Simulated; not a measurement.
# Sc3Ag3Sn3, a composed functional: a self-consistent calculation at fixed positions

Program: an electronic-structure code (development build), plane waves with its own PAW datasets. The cell matches entry 4307156 of the Crystallography Open Database, at 0.974 times its volume per atom.

## Input

Lengths are in Å, energies in eV and positions fractional. Keys for the starting density, mixing and convergence are left out.

```yaml
crystal:
  lattice:
    - [3.50997, 6.079445, 0.0]
    - [-3.50997, 6.079445, 0.0]
    - [0.0, 0.0, 4.300977]
  atoms:
    - { symbol: Sc, position: [0.5618, 0.4382, 0.5] }
    - { symbol: Sc, position: [0.4382, 0.0, 0.5] }
    - { symbol: Sc, position: [0.0, 0.5618, 0.5] }
    - { symbol: Ag, position: [0.2434, 0.7566, 0.0] }
    - { symbol: Ag, position: [0.7566, 0.0, 0.0] }
    - { symbol: Ag, position: [0.0, 0.2434, 0.0] }
    - { symbol: Sn, position: [0.6667, 0.6666, 0.0] }
    - { symbol: Sn, position: [0.3333, 0.3334, 0.0] }
    - { symbol: Sn, position: [0.0, 0.0, 0.5] }
kpoints:
  mp_grid: { grid: [3, 3, 4], shift: [0.0, 0.0, 0.5] }
magnetization:
  spin_polarized: false
scf:
  occupations: { method: fermi_dirac }
  lower_state_search: "off"
hamiltonian:
  pseudopotentials: { kind: paw }
  xc: { exchange: rpbe, correlation: pbe }
basis:
  ecutwfc: 420
```

## Result

- Free energy: -47317.9307 eV per cell, -5257.5479 eV per atom (its zero depends on the PAW datasets)
- Energy extrapolated to zero smearing: -47317.8858 eV per cell
- Valence electrons: 132
- k-points at the start of the run: 8
- Spin: not polarised

Electrons near each atom are the smooth valence density's integral over a sphere (radii in Å: Sc 1.40, Ag 1.40, Sn 1.40). The spheres may overlap, only waves up to 11 Å⁻¹ are summed, and the values aren't ionic charges.

| Atom | Electrons |
|---|---|
| Sc 1 | 9.46 |
| Sc 2 | 9.46 |
| Sc 3 | 9.46 |
| Ag 4 | 18.25 |
| Ag 5 | 18.25 |
| Ag 6 | 18.25 |
| Sn 7 | 12.54 |
| Sn 8 | 12.54 |
| Sn 9 | 12.47 |

Long-wave Fourier components of the smooth valence density, as its integral over the cell times exp(-iG·r), in electrons:

| h k l | d, Å | Re | Im |
|---|---|---|---|
| 0 1 0 | 6.079 | 10.5 | 0.00 |
| 1 0 0 | 6.079 | 10.5 | 0.00 |
| 1 1 0 | 6.079 | 10.5 | 0.00 |
| 0 0 1 | 4.301 | 32.4 | 0.00 |
| 0 1 1 | 3.511 | 2.65 | 0.00 |
| 0 1 -1 | 3.511 | 2.65 | 0.00 |
| 1 0 1 | 3.511 | 2.66 | 0.00 |
| 1 0 -1 | 3.511 | 2.66 | 0.00 |
| 1 1 1 | 3.511 | 2.66 | 0.00 |
| 1 1 -1 | 3.511 | 2.66 | 0.00 |
| 1 2 0 | 3.510 | 6.99 | 16.4 |
| 1 -1 0 | 3.510 | 6.99 | 16.4 |
| 2 1 0 | 3.510 | 6.99 | -16.4 |
| 0 2 0 | 3.040 | 2.67 | 0.00 |

This state isn't known to be the ground state.
